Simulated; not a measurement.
# Sb2O6Yb4, r2SCAN: a self-consistent calculation at fixed positions

Program: an electronic-structure code (development build), plane waves with its own PAW datasets. The cell is a known structure type with other elements put in, at an estimated volume. It was generated, and needn't be a real material.

## Input

Lengths are in Å, energies in eV and positions fractional. Keys for the starting density, mixing and convergence are left out.

```yaml
crystal:
  lattice:
    - [0.0, 6.386126, 0.0]
    - [5.612474, -3.193063, 0.0]
    - [0.0, 0.0, -5.642768]
  atoms:
    - { symbol: Sb, position: [0.1782, 0.0, 0.5] }
    - { symbol: Sb, position: [0.8218, 0.0, 0.0] }
    - { symbol: O, position: [0.1315, 0.0, 0.1297] }
    - { symbol: O, position: [0.8685, 0.0, 0.6297] }
    - { symbol: Yb, position: [0.5198, 0.3516, 0.9847] }
    - { symbol: Yb, position: [0.4802, 0.6484, 0.4847] }
    - { symbol: Yb, position: [0.1682, 0.6484, 0.9847] }
    - { symbol: Yb, position: [0.8318, 0.3516, 0.4847] }
    - { symbol: O, position: [0.4695, 0.3044, 0.5914] }
    - { symbol: O, position: [0.5305, 0.6956, 0.0914] }
    - { symbol: O, position: [0.1651, 0.6956, 0.5914] }
    - { symbol: O, position: [0.8349, 0.3044, 0.0914] }
kpoints:
  mp_grid: { grid: [3, 3, 3], shift: [0.0, 0.0, 0.5] }
magnetization:
  spin_polarized: false
scf:
  occupations: { method: fermi_dirac }
  lower_state_search: standard
hamiltonian:
  pseudopotentials: { kind: paw }
  xc: r2scan
basis:
  ecutwfc: 500
```

## Result

- Free energy: -71638.2051 eV per cell, -5969.8504 eV per atom (its zero depends on the PAW datasets)
- Energy extrapolated to zero smearing: -71638.0794 eV per cell
- Valence electrons: 162
- k-points at the start of the run: 8
- Spin: not polarised

Electrons near each atom are the smooth valence density's integral over a sphere (radii in Å: Sb 1.40, O 0.95, Yb 1.40). The spheres may overlap, only waves up to 11 Å⁻¹ are summed, and the values aren't ionic charges.

| Atom | Electrons |
|---|---|
| Sb 1 | 13.47 |
| Sb 2 | 13.47 |
| O 3 | 5.70 |
| O 4 | 5.70 |
| Yb 5 | 22.22 |
| Yb 6 | 22.22 |
| Yb 7 | 22.22 |
| Yb 8 | 22.22 |
| O 9 | 5.81 |
| O 10 | 5.81 |
| O 11 | 5.81 |
| O 12 | 5.81 |

Long-wave Fourier components of the smooth valence density, as its integral over the cell times exp(-iG·r), in electrons:

| h k l | d, Å | Re | Im |
|---|---|---|---|
| 0 1 0 | 5.612 | -21.5 | 0.00 |
| 1 0 0 | 5.551 | -7.96 | 0.00 |
| 1 -1 0 | 5.551 | -7.96 | 0.00 |
| 1 0 1 | 3.957 | 3.11 | -5.00 |
| 1 0 -1 | 3.957 | -3.11 | -5.00 |
| 1 -1 1 | 3.957 | 3.11 | -5.00 |
| 1 -1 -1 | 3.957 | -3.11 | -5.00 |
| 1 1 0 | 3.228 | 59.7 | 0.00 |
| 1 -2 0 | 3.228 | 59.7 | 0.00 |
| 2 -1 0 | 3.193 | -50.7 | 0.00 |
| 0 0 2 | 2.821 | 85.9 | -12.5 |
| 0 2 0 | 2.806 | -6.28 | 0.00 |
| 1 1 1 | 2.802 | -18.0 | 49.5 |
| 1 1 -1 | 2.802 | 18.0 | 49.5 |

This state isn't known to be the ground state.
